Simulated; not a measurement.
# Bi3S3As, PBE: a self-consistent calculation at fixed positions

Program: an electronic-structure code (development build), plane waves with its own PAW datasets. The cell is a known structure type with other elements put in, then strained and with its atoms displaced. It was generated, and needn't be a real material.

## Input

Lengths are in Å, energies in eV and positions fractional. Keys for the starting density, mixing and convergence are left out.

```yaml
crystal:
  lattice:
    - [5.164723, 2.931967, 2.265301]
    - [-5.062925, 2.704127, 2.327377]
    - [-0.146416, -5.785019, 2.475768]
  atoms:
    - { symbol: Bi, position: [0.177217, 0.173989, 0.596688] }
    - { symbol: Bi, position: [0.557788, 0.140942, 0.172725] }
    - { symbol: Bi, position: [0.217074, 0.615465, 0.222533] }
    - { symbol: S, position: [0.668295, 0.711884, 0.113153] }
    - { symbol: S, position: [0.028696, 0.640352, 0.679633] }
    - { symbol: S, position: [0.643725, 0.026065, 0.651351] }
    - { symbol: As, position: [0.732279, 0.719306, 0.7517] }
kpoints:
  mp_grid: { grid: [4, 4, 3], shift: [0.5, 0.0, 0.5] }
magnetization:
  spin_polarized: false
scf:
  occupations: { method: fermi_dirac }
  lower_state_search: "off"
hamiltonian:
  pseudopotentials: { kind: paw }
  xc: pbe
basis:
  ecutwfc: 420
```

## Result

- Free energy: -44749.7778 eV per cell, -6392.8254 eV per atom (its zero depends on the PAW datasets)
- Energy extrapolated to zero smearing: -44749.6907 eV per cell
- Valence electrons: 78
- k-points at the start of the run: 24
- Spin: not polarised

Electrons near each atom are the smooth valence density's integral over a sphere (radii in Å: Bi 1.40, S 1.32, As 1.40). The spheres may overlap, only waves up to 11 Å⁻¹ are summed, and the values aren't ionic charges.

| Atom | Electrons |
|---|---|
| Bi 1 | 12.54 |
| Bi 2 | 12.56 |
| Bi 3 | 12.57 |
| S 4 | 5.13 |
| S 5 | 5.20 |
| S 6 | 5.17 |
| As 7 | 14.02 |

Long-wave Fourier components of the smooth valence density, as its integral over the cell times exp(-iG·r), in electrons:

| h k l | d, Å | Re | Im |
|---|---|---|---|
| 0 0 1 | 5.571 | -3.26 | 2.45 |
| 1 0 0 | 5.465 | -5.48 | 1.63 |
| 0 1 0 | 5.431 | 2.17 | 8.21 |
| 1 -1 0 | 5.110 | 2.48 | 1.16 |
| 1 0 -1 | 5.095 | 2.96 | -2.01 |
| 0 1 -1 | 4.903 | 2.09 | 3.59 |
| 1 -1 -1 | 3.838 | -11.0 | -25.9 |
| 1 -1 1 | 3.697 | -4.47 | 23.8 |
| 1 1 -1 | 3.604 | -13.1 | 23.7 |
| 0 1 1 | 3.321 | -9.26 | 8.62 |
| 1 0 1 | 3.281 | -19.2 | 15.5 |
| 1 1 0 | 3.220 | -18.2 | 8.35 |
| 1 0 -2 | 3.042 | 6.84 | -9.89 |
| 2 -1 0 | 3.020 | 9.68 | 9.12 |

This state isn't known to be the ground state.
